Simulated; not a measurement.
# Si2O4, r2SCAN: a self-consistent calculation at fixed positions

Program: an electronic-structure code (development build), plane waves with its own PAW datasets. The cell matches entry 9005799 of the Crystallography Open Database, at 0.989 times its volume per atom.

## Input

Lengths are in Å, energies in eV and positions fractional. Keys for the starting density, mixing and convergence are left out.

```yaml
crystal:
  lattice:
    - [4.17370984, 0.0, 0.0]
    - [0.0, 4.17370984, 0.0]
    - [0.0, 0.0, 2.65914866]
  atoms:
    - { symbol: Si, position: [0.0, 0.0, 0.0] }
    - { symbol: Si, position: [0.5, 0.5, 0.5] }
    - { symbol: O, position: [0.3057, 0.3057, 0.0] }
    - { symbol: O, position: [0.1943, 0.8057, 0.5] }
    - { symbol: O, position: [0.6943, 0.6943, 0.0] }
    - { symbol: O, position: [0.8057, 0.1943, 0.5] }
kpoints:
  mp_grid: { grid: [4, 4, 7], shift: [0.0, 0.0, 0.0] }
magnetization:
  spin_polarized: false
scf:
  occupations: { method: fermi_dirac }
  lower_state_search: "off"
hamiltonian:
  pseudopotentials: { kind: paw }
  xc: r2scan
basis:
  ecutwfc: 500
```

## Result

- Free energy: -3559.3330 eV per cell, -593.2222 eV per atom (its zero depends on the PAW datasets)
- Energy extrapolated to zero smearing: -3559.3330 eV per cell
- Valence electrons: 32
- k-points at the start of the run: 24
- Spin: not polarised

Electrons near each atom are the smooth valence density's integral over a sphere (radii in Å: Si 1.40, O 0.95). The spheres may overlap, only waves up to 11 Å⁻¹ are summed, and the values aren't ionic charges.

| Atom | Electrons |
|---|---|
| Si 1 | 6.57 |
| Si 2 | 6.57 |
| O 3 | 6.04 |
| O 4 | 6.04 |
| O 5 | 6.04 |
| O 6 | 6.04 |

Long-wave Fourier components of the smooth valence density, as its integral over the cell times exp(-iG·r), in electrons:

| h k l | d, Å | Re | Im |
|---|---|---|---|
| 1 1 0 | 2.951 | 3.73 | 0.00 |
| 1 -1 0 | 2.951 | 3.73 | 0.00 |
| 0 1 1 | 2.243 | -4.46 | 0.00 |
| 0 1 -1 | 2.243 | -4.46 | 0.00 |
| 1 0 1 | 2.243 | -4.46 | 0.00 |
| 1 0 -1 | 2.243 | -4.46 | 0.00 |
| 0 2 0 | 2.087 | -9.68 | 0.00 |
| 2 0 0 | 2.087 | -9.68 | 0.00 |
| 1 1 1 | 1.976 | -10.8 | 0.00 |
| 1 1 -1 | 1.976 | -10.8 | 0.00 |
| 1 -1 1 | 1.976 | 10.8 | 0.00 |
| 1 -1 -1 | 1.976 | 10.8 | 0.00 |
| 1 2 0 | 1.867 | 6.89 | 0.00 |
| 1 -2 0 | 1.867 | -6.89 | 0.00 |

This state isn't known to be the ground state.
